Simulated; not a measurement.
# NiZn2, a composed functional: a self-consistent calculation at fixed positions

Program: an electronic-structure code (development build), plane waves with its own PAW datasets. The cell is a known structure type with other elements put in, at an estimated volume. It was generated, and needn't be a real material.

## Input

Lengths are in Å, energies in eV and positions fractional. Keys for the starting density, mixing and convergence are left out.

```yaml
crystal:
  lattice:
    - [3.883819, 0.0, 0.0]
    - [0.0, 3.883819, 0.0]
    - [0.0, 0.0, 2.55849]
  atoms:
    - { symbol: Ni, position: [0.0, 0.0, 0.0] }
    - { symbol: Zn, position: [0.0, 0.5, 0.5] }
    - { symbol: Zn, position: [0.5, 0.0, 0.5] }
kpoints:
  mp_grid: { grid: [5, 5, 7], shift: [0.5, 0.5, 0.0] }
magnetization:
  spin_polarized: false
scf:
  occupations: { method: cold, width: 0.0213 }
  lower_state_search: "off"
hamiltonian:
  pseudopotentials: { kind: paw }
  xc: { exchange: r2scan, correlation: pbesol }
basis:
  ecutwfc: 500
```

## Result

- Free energy: -12511.2571 eV per cell, -4170.4190 eV per atom (its zero depends on the PAW datasets)
- Energy extrapolated to zero smearing: -12511.2570 eV per cell
- Valence electrons: 42
- k-points at the start of the run: 24
- Spin: not polarised

Electrons near each atom are the smooth valence density's integral over a sphere (radii in Å: Ni 1.38, Zn 1.40). The spheres may overlap, only waves up to 11 Å⁻¹ are summed, and the values aren't ionic charges.

| Atom | Electrons |
|---|---|
| Ni 1 | 18.34 |
| Zn 2 | 11.73 |
| Zn 3 | 11.73 |

Long-wave Fourier components of the smooth valence density, as its integral over the cell times exp(-iG·r), in electrons:

| h k l | d, Å | Re | Im |
|---|---|---|---|
| 0 1 0 | 3.884 | 15.2 | 0.00 |
| 1 0 0 | 3.884 | 15.2 | 0.00 |
| 1 1 0 | 2.746 | -3.03 | 0.00 |
| 1 -1 0 | 2.746 | -3.03 | 0.00 |
| 0 0 1 | 2.558 | -2.73 | 0.00 |
| 0 1 1 | 2.137 | 11.0 | 0.00 |
| 0 1 -1 | 2.137 | 11.0 | 0.00 |
| 1 0 1 | 2.137 | 11.0 | 0.00 |
| 1 0 -1 | 2.137 | 11.0 | 0.00 |
| 0 2 0 | 1.942 | 22.6 | 0.00 |
| 2 0 0 | 1.942 | 22.6 | 0.00 |
| 1 1 1 | 1.872 | 21.9 | 0.00 |
| 1 1 -1 | 1.872 | 21.9 | 0.00 |
| 1 -1 1 | 1.872 | 21.9 | 0.00 |

This state isn't known to be the ground state.
